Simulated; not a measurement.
# Pr2Cr2Ge5Si, r2SCAN: a self-consistent calculation at fixed positions

Program: an electronic-structure code (development build), plane waves with its own PAW datasets. The cell is a crystal's, with a point defect. It was generated, and needn't be a real material.

## Input

Lengths are in Å, energies in eV and positions fractional. Keys for the starting density, mixing and convergence are left out.

```yaml
crystal:
  lattice:
    - [3.045399, 5.275542, 0.000451]
    - [-3.04564, 5.275681, 0.000398]
    - [5.0e-05, 0.000455, 5.656805]
  atoms:
    - { symbol: Pr, position: [0.338628, 0.324379, 0.75534] }
    - { symbol: Pr, position: [0.64757, 0.669356, 0.260656] }
    - { symbol: Cr, position: [0.992479, 0.000953, 0.995198] }
    - { symbol: Cr, position: [0.002368, 0.993082, 0.499757] }
    - { symbol: Ge, position: [0.196805, 0.197023, 0.244356] }
    - { symbol: Ge, position: [0.802236, 0.384898, 0.742102] }
    - { symbol: Ge, position: [0.614847, 0.193885, 0.243761] }
    - { symbol: Ge, position: [0.798739, 0.804475, 0.750948] }
    - { symbol: Si, position: [0.193053, 0.609034, 0.249451] }
    - { symbol: Ge, position: [0.382597, 0.809224, 0.753306] }
kpoints:
  mp_grid: { grid: [4, 4, 3], shift: [0.0, 0.0, 0.5] }
magnetization:
  spin_polarized: false
scf:
  occupations: { method: fermi_dirac }
  lower_state_search: standard
hamiltonian:
  pseudopotentials: { kind: paw }
  xc: r2scan
basis:
  ecutwfc: 500
```

## Result

- Free energy: -42817.5561 eV per cell, -4281.7556 eV per atom (its zero depends on the PAW datasets)
- Energy extrapolated to zero smearing: -42817.1830 eV per cell
- Valence electrons: 128
- k-points at the start of the run: 26
- Spin: not polarised

Electrons near each atom are the smooth valence density's integral over a sphere (radii in Å: Pr 1.40, Cr 1.40, Ge 1.40, Si 1.40). The spheres may overlap, only waves up to 11 Å⁻¹ are summed, and the values aren't ionic charges.

| Atom | Electrons |
|---|---|
| Pr 1 | 10.47 |
| Pr 2 | 10.47 |
| Cr 3 | 13.60 |
| Cr 4 | 13.58 |
| Ge 5 | 13.20 |
| Ge 6 | 13.21 |
| Ge 7 | 13.23 |
| Ge 8 | 13.23 |
| Si 9 | 3.46 |
| Ge 10 | 13.26 |

Long-wave Fourier components of the smooth valence density, as its integral over the cell times exp(-iG·r), in electrons:

| h k l | d, Å | Re | Im |
|---|---|---|---|
| 0 0 1 | 5.657 | 0.31 | 9.93 |
| 1 1 0 | 5.276 | 10.5 | -8.61 |
| 0 1 0 | 5.275 | 20.9 | -6.21 |
| 1 0 0 | 5.275 | 7.88 | 8.89 |
| 1 1 1 | 3.858 | 5.41 | 4.24 |
| 0 1 1 | 3.858 | -18.6 | -7.27 |
| 1 0 1 | 3.858 | -6.36 | 2.91 |
| 0 1 -1 | 3.858 | 20.4 | 4.54 |
| 1 1 -1 | 3.858 | -5.94 | -1.58 |
| 1 0 -1 | 3.858 | 5.64 | -4.20 |
| 1 2 0 | 3.046 | 23.5 | 5.36 |
| 2 1 0 | 3.046 | 7.29 | 2.38 |
| 1 -1 0 | 3.046 | 22.8 | -4.02 |
| 0 0 2 | 2.828 | -39.5 | -0.21 |

This state isn't known to be the ground state.
